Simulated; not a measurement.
# B4Ni8, r2SCAN: a self-consistent calculation at fixed positions

Program: an electronic-structure code (development build), plane waves with its own PAW datasets. The cell is a slab in vacuum. It was generated, and needn't be a real material.

## Input

Lengths are in Å, energies in eV and positions fractional. Keys for the starting density, mixing and convergence are left out.

```yaml
crystal:
  lattice:
    - [4.141635, 0.0, 0.0]
    - [-1.972144, -3.591214, 0.0]
    - [0.0, 0.0, 23.04841608]
  atoms:
    - { symbol: B, position: [0.932104, 0.904467, 0.4518075] }
    - { symbol: B, position: [0.453216, 0.364551, 0.60242183] }
    - { symbol: B, position: [0.416139, 0.372484, 0.44774319] }
    - { symbol: B, position: [0.939894, 0.867458, 0.60036795] }
    - { symbol: Ni, position: [0.952794, 0.417263, 0.42407499] }
    - { symbol: Ni, position: [0.435216, 0.845467, 0.57599827] }
    - { symbol: Ni, position: [0.246176, 0.072755, 0.3687889] }
    - { symbol: Ni, position: [0.760588, 0.557779, 0.52463581] }
    - { symbol: Ni, position: [0.420665, 0.866977, 0.47500826] }
    - { symbol: Ni, position: [0.947177, 0.370689, 0.6312111] }
    - { symbol: Ni, position: [0.580035, 0.740503, 0.37171541] }
    - { symbol: Ni, position: [0.118679, 0.227629, 0.52611722] }
kpoints:
  mp_grid: { grid: [5, 5, 1], shift: [0.5, 0.0, 0.0] }
magnetization:
  spin_polarized: false
scf:
  occupations: { method: fermi_dirac, width: 0.0286 }
  lower_state_search: "off"
hamiltonian:
  pseudopotentials: { kind: paw }
  xc: r2scan
efield:
  axis: 3
  dipole_correction: true
  amplitude: -0.198
basis:
  ecutwfc: 500
```

## Result

- Free energy: -47385.9756 eV per cell, -3948.8313 eV per atom (its zero depends on the PAW datasets)
- Energy extrapolated to zero smearing: -47385.9628 eV per cell
- Valence electrons: 156
- k-points at the start of the run: 13
- Spin: not polarised

Electrons near each atom are the smooth valence density's integral over a sphere (radii in Å: B 1.15, Ni 1.38). The spheres may overlap, only waves up to 11 Å⁻¹ are summed, and the values aren't ionic charges.

| Atom | Electrons |
|---|---|
| B 1 | 3.05 |
| B 2 | 2.83 |
| B 3 | 3.05 |
| B 4 | 2.86 |
| Ni 5 | 18.18 |
| Ni 6 | 18.21 |
| Ni 7 | 17.68 |
| Ni 8 | 18.36 |
| Ni 9 | 18.35 |
| Ni 10 | 17.77 |
| Ni 11 | 17.69 |
| Ni 12 | 18.36 |

Long-wave Fourier components of the smooth valence density, as the integral over the cell of the density times exp(-iG·r), in electrons:

| h k l | d, Å | Re | Im |
|---|---|---|---|
| 0 0 1 | 23.048 | -132 | -8.31 |
| 0 0 2 | 11.524 | 73.3 | 9.88 |
| 0 0 3 | 7.683 | -12.1 | -2.65 |
| 0 0 4 | 5.762 | -22.7 | -9.39 |
| 0 0 5 | 4.610 | 21.7 | 19.2 |
| 0 0 6 | 3.841 | 1.94 | -21.6 |
| 1 0 0 | 3.630 | 0.81 | -6.71 |
| 0 1 0 | 3.591 | -3.88 | 3.68 |
| 1 0 1 | 3.586 | -6.53 | 15.8 |
| 1 0 -1 | 3.586 | 6.17 | -4.84 |
| 0 1 1 | 3.548 | 11.8 | -14.1 |
| 0 1 -1 | 3.548 | -3.73 | 5.83 |
| 1 -1 0 | 3.545 | -17.0 | 15.0 |
| 1 -1 1 | 3.504 | 9.79 | -25.9 |

This state isn't known to be the ground state. Spin polarisation was switched off, and a magnetic state may lie much lower.
